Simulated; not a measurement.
# GdB2Ni3, a composed functional: a self-consistent calculation at fixed positions

Program: an electronic-structure code (development build), plane waves with its own PAW datasets. The cell is a known structure type with other elements put in, at an estimated volume. It was generated, and needn't be a real material.

## Input

Lengths are in Å, energies in eV and positions fractional. Keys for the starting density, mixing and convergence are left out.

```yaml
crystal:
  lattice:
    - [5.05896313, 0.0, 0.0]
    - [-2.52948207, 4.3811944, 0.0]
    - [0.0, 0.0, 3.0165378]
  atoms:
    - { symbol: Gd, position: [0.0, 0.0, 0.0] }
    - { symbol: B, position: [0.3333, 0.6667, 0.0] }
    - { symbol: B, position: [0.6666, 0.3333, 0.0] }
    - { symbol: Ni, position: [0.5, 0.0, 0.5] }
    - { symbol: Ni, position: [0.5, 0.5, 0.5] }
    - { symbol: Ni, position: [0.0, 0.5, 0.5] }
kpoints:
  mp_grid: { grid: [4, 4, 6], shift: [0.0, 0.0, 0.5] }
magnetization:
  spin_polarized: false
scf:
  occupations: { method: gaussian, width: 0.0791 }
  lower_state_search: standard
hamiltonian:
  pseudopotentials: { kind: paw }
  xc: { exchange: r2scan, correlation: pbe }
basis:
  ecutwfc: 500
```

## Result

- Free energy: -27186.5814 eV per cell, -4531.0969 eV per atom (its zero depends on the PAW datasets)
- Energy extrapolated to zero smearing: -27186.5697 eV per cell
- Valence electrons: 78
- k-points at the start of the run: 48 (the crystal's symmetry wasn't imposed)
- Spin: not polarised

Electrons near each atom are the smooth valence density's integral over a sphere (radii in Å: Gd 1.40, B 1.15, Ni 1.38). The spheres may overlap, only waves up to 11 Å⁻¹ are summed, and the values aren't ionic charges.

| Atom | Electrons |
|---|---|
| Gd 1 | 15.94 |
| B 2 | 2.92 |
| B 3 | 2.92 |
| Ni 4 | 18.28 |
| Ni 5 | 18.28 |
| Ni 6 | 18.28 |

Long-wave Fourier components of the smooth valence density, as its integral over the cell times exp(-iG·r), in electrons:

| h k l | d, Å | Re | Im |
|---|---|---|---|
| 0 1 0 | 4.381 | -4.16 | 0.00 |
| 1 -1 0 | 4.381 | -4.17 | 0.00 |
| 1 0 0 | 4.381 | -4.17 | 0.00 |
| 0 0 1 | 3.017 | -27.6 | 0.00 |
| 1 -2 0 | 2.530 | -1.60 | 0.00 |
| 1 1 0 | 2.530 | -1.60 | 0.00 |
| 2 -1 0 | 2.530 | -1.60 | 0.00 |
| 0 1 1 | 2.485 | 20.1 | 0.00 |
| 0 1 -1 | 2.485 | 20.1 | 0.00 |
| 1 -1 1 | 2.485 | 20.1 | 0.00 |
| 1 -1 -1 | 2.485 | 20.1 | 0.00 |
| 1 0 1 | 2.485 | 20.1 | 0.00 |
| 1 0 -1 | 2.485 | 20.1 | 0.00 |
| 0 2 0 | 2.191 | 40.6 | 0.00 |

This state isn't known to be the ground state.
